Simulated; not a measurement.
# Te6Ta3, r2SCAN: a self-consistent calculation at fixed positions

Program: an electronic-structure code (development build), plane waves with its own PAW datasets. The cell is a slab in vacuum. It was generated, and needn't be a real material.

## Input

Lengths are in Å, energies in eV and positions fractional. Keys for the starting density, mixing and convergence are left out.

```yaml
crystal:
  lattice:
    - [3.576831, 0.0, 0.0]
    - [0.744198, -9.278913, 0.0]
    - [0.0, 0.0, 14.881249]
  atoms:
    - { symbol: Te, position: [0.562203, 0.478112, 0.38349] }
    - { symbol: Te, position: [0.561969, 0.081784, 0.405747] }
    - { symbol: Ta, position: [0.548144, 0.250537, 0.055293] }
    - { symbol: Ta, position: [0.055328, 0.565934, 0.261785] }
    - { symbol: Te, position: [0.073669, 0.262988, 0.207792] }
    - { symbol: Te, position: [0.560483, 0.55737, 0.117699] }
    - { symbol: Ta, position: [0.564751, 0.776883, 0.392657] }
    - { symbol: Te, position: [0.573442, 0.972376, 0.067573] }
    - { symbol: Te, position: [0.061251, 0.843942, 0.255874] }
kpoints:
  mp_grid: { grid: [5, 2, 1], shift: [0.5, 0.0, 0.0] }
magnetization:
  spin_polarized: false
scf:
  occupations: { method: gaussian, width: 0.1338 }
  lower_state_search: "off"
hamiltonian:
  pseudopotentials: { kind: paw }
  xc: r2scan
basis:
  ecutwfc: 500
```

## Result

- Free energy: -71798.3251 eV per cell, -7977.5917 eV per atom (its zero depends on the PAW datasets)
- Energy extrapolated to zero smearing: -71798.2817 eV per cell
- Valence electrons: 135
- k-points at the start of the run: 6
- Spin: not polarised

Electrons near each atom are the smooth valence density's integral over a sphere (radii in Å: Te 1.40, Ta 1.40). The spheres may overlap, only waves up to 11 Å⁻¹ are summed, and the values aren't ionic charges.

| Atom | Electrons |
|---|---|
| Te 1 | 14.30 |
| Te 2 | 13.98 |
| Ta 3 | 10.92 |
| Ta 4 | 11.30 |
| Te 5 | 14.11 |
| Te 6 | 14.19 |
| Ta 7 | 11.00 |
| Te 8 | 14.11 |
| Te 9 | 14.27 |

Long-wave Fourier components of the smooth valence density, as the integral over the cell of the density times exp(-iG·r), in electrons:

| h k l | d, Å | Re | Im |
|---|---|---|---|
| 0 0 1 | 14.881 | 5.77 | -91.4 |
| 0 1 0 | 9.279 | -2.80 | 0.59 |
| 0 1 1 | 7.874 | 6.92 | -2.36 |
| 0 1 -1 | 7.874 | -3.18 | -18.9 |
| 0 0 2 | 7.441 | -9.13 | 1.74 |
| 0 1 2 | 5.805 | 3.32 | -8.71 |
| 0 1 -2 | 5.805 | 24.9 | -12.0 |
| 0 0 3 | 4.960 | 9.90 | -31.5 |
| 0 2 0 | 4.639 | 10.9 | -1.80 |
| 0 2 1 | 4.429 | -1.22 | -1.41 |
| 0 2 -1 | 4.429 | -3.01 | 5.86 |
| 0 1 3 | 4.375 | -1.04 | -0.30 |
| 0 1 -3 | 4.375 | 12.6 | 12.5 |
| 0 2 2 | 3.937 | 11.5 | -3.13 |

This state isn't known to be the ground state.
